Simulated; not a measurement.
# HgCs2F6Cr, r2SCAN: a self-consistent calculation at fixed positions

Program: an electronic-structure code (development build), plane waves with its own PAW datasets. The cell is a known structure type with other elements put in, at an estimated volume. It was generated, and needn't be a real material.

## Input

Lengths are in Å, energies in eV and positions fractional. Keys for the starting density, mixing and convergence are left out.

```yaml
crystal:
  lattice:
    - [0.0, 4.6539813, 4.6539813]
    - [4.6539813, 0.0, 4.6539813]
    - [4.6539813, 4.6539813, 0.0]
  atoms:
    - { symbol: Hg, position: [0.5, 0.5, 0.5] }
    - { symbol: Cs, position: [0.25, 0.25, 0.25] }
    - { symbol: Cs, position: [0.75, 0.75, 0.75] }
    - { symbol: F, position: [0.782, 0.218, 0.218] }
    - { symbol: F, position: [0.218, 0.782, 0.218] }
    - { symbol: F, position: [0.218, 0.782, 0.782] }
    - { symbol: F, position: [0.782, 0.218, 0.782] }
    - { symbol: F, position: [0.218, 0.218, 0.782] }
    - { symbol: F, position: [0.782, 0.782, 0.218] }
    - { symbol: Cr, position: [0.0, 0.0, 0.0] }
kpoints:
  mp_grid: { grid: [4, 4, 4], shift: [0.0, 0.0, 0.0] }
magnetization:
  spin_polarized: false
scf:
  occupations: { method: fermi_dirac, width: 0.0519 }
  lower_state_search: "off"
hamiltonian:
  pseudopotentials: { kind: paw }
  xc: r2scan
basis:
  ecutwfc: 500
```

## Result

- Free energy: -33446.7367 eV per cell, -3344.6737 eV per atom (its zero depends on the PAW datasets)
- Energy extrapolated to zero smearing: -33446.6126 eV per cell
- Valence electrons: 94
- k-points at the start of the run: 8
- Spin: not polarised

Electrons near each atom are the smooth valence density's integral over a sphere (radii in Å: Hg 1.40, Cs 1.40, F 0.96, Cr 1.40). The spheres may overlap, only waves up to 11 Å⁻¹ are summed, and the values aren't ionic charges.

| Atom | Electrons |
|---|---|
| Hg 1 | 18.41 |
| Cs 2 | 6.68 |
| Cs 3 | 6.68 |
| F 4 | 6.68 |
| F 5 | 6.68 |
| F 6 | 6.68 |
| F 7 | 6.68 |
| F 8 | 6.68 |
| F 9 | 6.68 |
| Cr 10 | 13.32 |

Long-wave Fourier components of the smooth valence density, as its integral over the cell times exp(-iG·r), in electrons:

| h k l | d, Å | Re | Im |
|---|---|---|---|
| 0 0 1 | 5.374 | 2.70 | 0.00 |
| 0 1 0 | 5.374 | 2.70 | 0.00 |
| 1 0 0 | 5.374 | 2.70 | 0.00 |
| 1 1 1 | 5.374 | 2.70 | 0.00 |
| 0 1 1 | 4.654 | 30.4 | 0.00 |
| 1 0 1 | 4.654 | 30.4 | 0.00 |
| 1 1 0 | 4.654 | 30.4 | 0.00 |
| 0 1 -1 | 3.291 | 20.5 | 0.00 |
| 1 0 -1 | 3.291 | 20.5 | 0.00 |
| 1 1 2 | 3.291 | 20.5 | 0.00 |
| 1 -1 0 | 3.291 | 20.5 | 0.00 |
| 1 2 1 | 3.291 | 20.5 | 0.00 |
| 2 1 1 | 3.291 | 20.5 | 0.00 |
| 0 1 2 | 2.807 | -4.91 | 0.00 |

This state isn't known to be the ground state.
